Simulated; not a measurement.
# Si4Dy2Au4, PBE: a self-consistent calculation at fixed positions

Program: an electronic-structure code (development build), plane waves with its own PAW datasets. The cell matches entry 1510391 of the Crystallography Open Database, at 0.988 times its volume per atom.

## Input

Lengths are in Å, energies in eV and positions fractional. Keys for the starting density, mixing and convergence are left out.

```yaml
crystal:
  lattice:
    - [0.0, 0.0, 10.10938049]
    - [4.20111989, 0.0, 0.0]
    - [0.0, 4.20111989, 0.0]
  atoms:
    - { symbol: Si, position: [0.39, 0.0, 0.0], spin: 0.0 }
    - { symbol: Si, position: [0.89, 0.5, 0.5], spin: 0.0 }
    - { symbol: Si, position: [0.11, 0.5, 0.5], spin: 0.0 }
    - { symbol: Si, position: [0.61, 0.0, 0.0], spin: 0.0 }
    - { symbol: Dy, position: [0.0, 0.0, 0.0], spin: 5.0 }
    - { symbol: Dy, position: [0.5, 0.5, 0.5], spin: 5.0 }
    - { symbol: Au, position: [0.25, 0.0, 0.5], spin: 0.0 }
    - { symbol: Au, position: [0.75, 0.5, 0.0], spin: 0.0 }
    - { symbol: Au, position: [0.25, 0.5, 0.0], spin: 0.0 }
    - { symbol: Au, position: [0.75, 0.0, 0.5], spin: 0.0 }
kpoints:
  mp_grid: { grid: [2, 4, 4], shift: [0.0, 0.0, 0.0] }
magnetization:
  spin_polarized: true
scf:
  occupations: { method: fermi_dirac }
hamiltonian:
  pseudopotentials: { kind: paw }
  xc: pbe
basis:
  ecutwfc: 420
```

## Result

- Free energy: -76356.9933 eV per cell, -7635.6993 eV per atom (its zero depends on the PAW datasets)
- Energy extrapolated to zero smearing: -76356.8301 eV per cell
- Valence electrons: 132
- k-points at the start of the run: 20 (the crystal's symmetry wasn't imposed)
- Spin: collinear
- Total spin moment of the cell: about 9.3 μB

Electrons near each atom are the smooth valence density's integral over a sphere (radii in Å: Si 1.40, Dy 1.40, Au 1.40). The spheres may overlap, only waves up to 11 Å⁻¹ are summed, and the values aren't ionic charges. The spin moments are the program's own, from other spheres that don't overlap.

| Atom | Electrons | Spin moment, μB |
|---|---|---|
| Si 1 | 3.74 | -0.01 |
| Si 2 | 3.74 | -0.01 |
| Si 3 | 3.74 | -0.01 |
| Si 4 | 3.74 | -0.01 |
| Dy 5 | 17.80 | 4.64 |
| Dy 6 | 17.80 | 4.64 |
| Au 7 | 18.10 | 0.00 |
| Au 8 | 18.10 | -0.01 |
| Au 9 | 18.10 | -0.01 |
| Au 10 | 18.10 | 0.00 |

Long-wave Fourier components of the smooth valence density, as its integral over the cell times exp(-iG·r), in electrons:

| h k l | d, Å | Re | Im |
|---|---|---|---|
| 2 0 0 | 5.055 | -28.3 | 0.00 |
| 1 0 1 | 3.880 | 23.6 | 0.00 |
| 1 0 -1 | 3.880 | 23.6 | 0.00 |
| 1 1 0 | 3.880 | 23.6 | 0.00 |
| 1 -1 0 | 3.880 | 23.6 | 0.00 |
| 0 1 1 | 2.971 | -17.3 | 0.00 |
| 0 1 -1 | 2.971 | -17.3 | 0.00 |
| 3 0 1 | 2.629 | 23.8 | 0.00 |
| 3 0 -1 | 2.629 | 23.8 | 0.00 |
| 3 1 0 | 2.629 | 23.8 | 0.00 |
| 3 -1 0 | 2.629 | 23.8 | 0.00 |
| 2 1 1 | 2.561 | 62.5 | 0.00 |
| 2 1 -1 | 2.561 | 62.5 | 0.00 |
| 2 -1 1 | 2.561 | 62.5 | 0.00 |

This state isn't known to be the ground state. An open f shell has many self-consistent states, and a run often ends in a higher one.
